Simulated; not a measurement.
# Ge4Ni4Sc4, r2SCAN: a self-consistent calculation at fixed positions

Program: an electronic-structure code (development build), plane waves with its own PAW datasets. The cell is a known structure type with other elements put in, at an estimated volume. It was generated, and needn't be a real material.

## Input

Lengths are in Å, energies in eV and positions fractional. Keys for the starting density, mixing and convergence are left out.

```yaml
crystal:
  lattice:
    - [6.796851, 0.0, 0.0]
    - [0.0, 4.040745, 0.0]
    - [0.0, 0.0, 6.78841]
  atoms:
    - { symbol: Ge, position: [0.803, 0.25, 0.5955] }
    - { symbol: Ge, position: [0.697, 0.75, 0.0955] }
    - { symbol: Ge, position: [0.303, 0.25, 0.9045] }
    - { symbol: Ge, position: [0.197, 0.75, 0.4045] }
    - { symbol: Ni, position: [0.202, 0.25, 0.581] }
    - { symbol: Ni, position: [0.298, 0.75, 0.081] }
    - { symbol: Ni, position: [0.702, 0.25, 0.919] }
    - { symbol: Ni, position: [0.798, 0.75, 0.419] }
    - { symbol: Sc, position: [0.996, 0.25, 0.2084] }
    - { symbol: Sc, position: [0.504, 0.75, 0.7084] }
    - { symbol: Sc, position: [0.496, 0.25, 0.2916] }
    - { symbol: Sc, position: [0.004, 0.75, 0.7916] }
kpoints:
  mp_grid: { grid: [3, 5, 3], shift: [0.0, 0.0, 0.5] }
magnetization:
  spin_polarized: false
scf:
  occupations: { method: fermi_dirac }
  lower_state_search: "off"
hamiltonian:
  pseudopotentials: { kind: paw }
  xc: r2scan
basis:
  ecutwfc: 500
```

## Result

- Free energy: -49165.0140 eV per cell, -4097.0845 eV per atom (its zero depends on the PAW datasets)
- Energy extrapolated to zero smearing: -49164.9072 eV per cell
- Valence electrons: 172
- k-points at the start of the run: 12
- Spin: not polarised

Electrons near each atom are the smooth valence density's integral over a sphere (radii in Å: Ge 1.40, Ni 1.38, Sc 1.40). The spheres may overlap, only waves up to 11 Å⁻¹ are summed, and the values aren't ionic charges.

| Atom | Electrons |
|---|---|
| Ge 1 | 13.31 |
| Ge 2 | 13.31 |
| Ge 3 | 13.31 |
| Ge 4 | 13.31 |
| Ni 5 | 17.93 |
| Ni 6 | 17.93 |
| Ni 7 | 17.93 |
| Ni 8 | 17.93 |
| Sc 9 | 9.51 |
| Sc 10 | 9.51 |
| Sc 11 | 9.51 |
| Sc 12 | 9.51 |

Long-wave Fourier components of the smooth valence density, as its integral over the cell times exp(-iG·r), in electrons:

| h k l | d, Å | Re | Im |
|---|---|---|---|
| 1 0 1 | 4.803 | -20.7 | 0.00 |
| 1 0 -1 | 4.803 | -20.7 | 0.00 |
| 0 1 1 | 3.472 | 24.9 | 0.00 |
| 0 1 -1 | 3.472 | -24.9 | 0.00 |
| 2 0 0 | 3.398 | -52.7 | 0.00 |
| 0 0 2 | 3.394 | 21.2 | 0.00 |
| 1 1 1 | 3.092 | 15.6 | 0.00 |
| 1 1 -1 | 3.092 | 15.6 | 0.00 |
| 1 -1 1 | 3.092 | -15.6 | 0.00 |
| 1 -1 -1 | 3.092 | -15.6 | 0.00 |
| 2 0 1 | 3.039 | 2.71 | 0.00 |
| 2 0 -1 | 3.039 | -2.71 | 0.00 |
| 1 0 2 | 3.037 | -9.92 | 0.00 |
| 1 0 -2 | 3.037 | 9.92 | 0.00 |

This state isn't known to be the ground state.
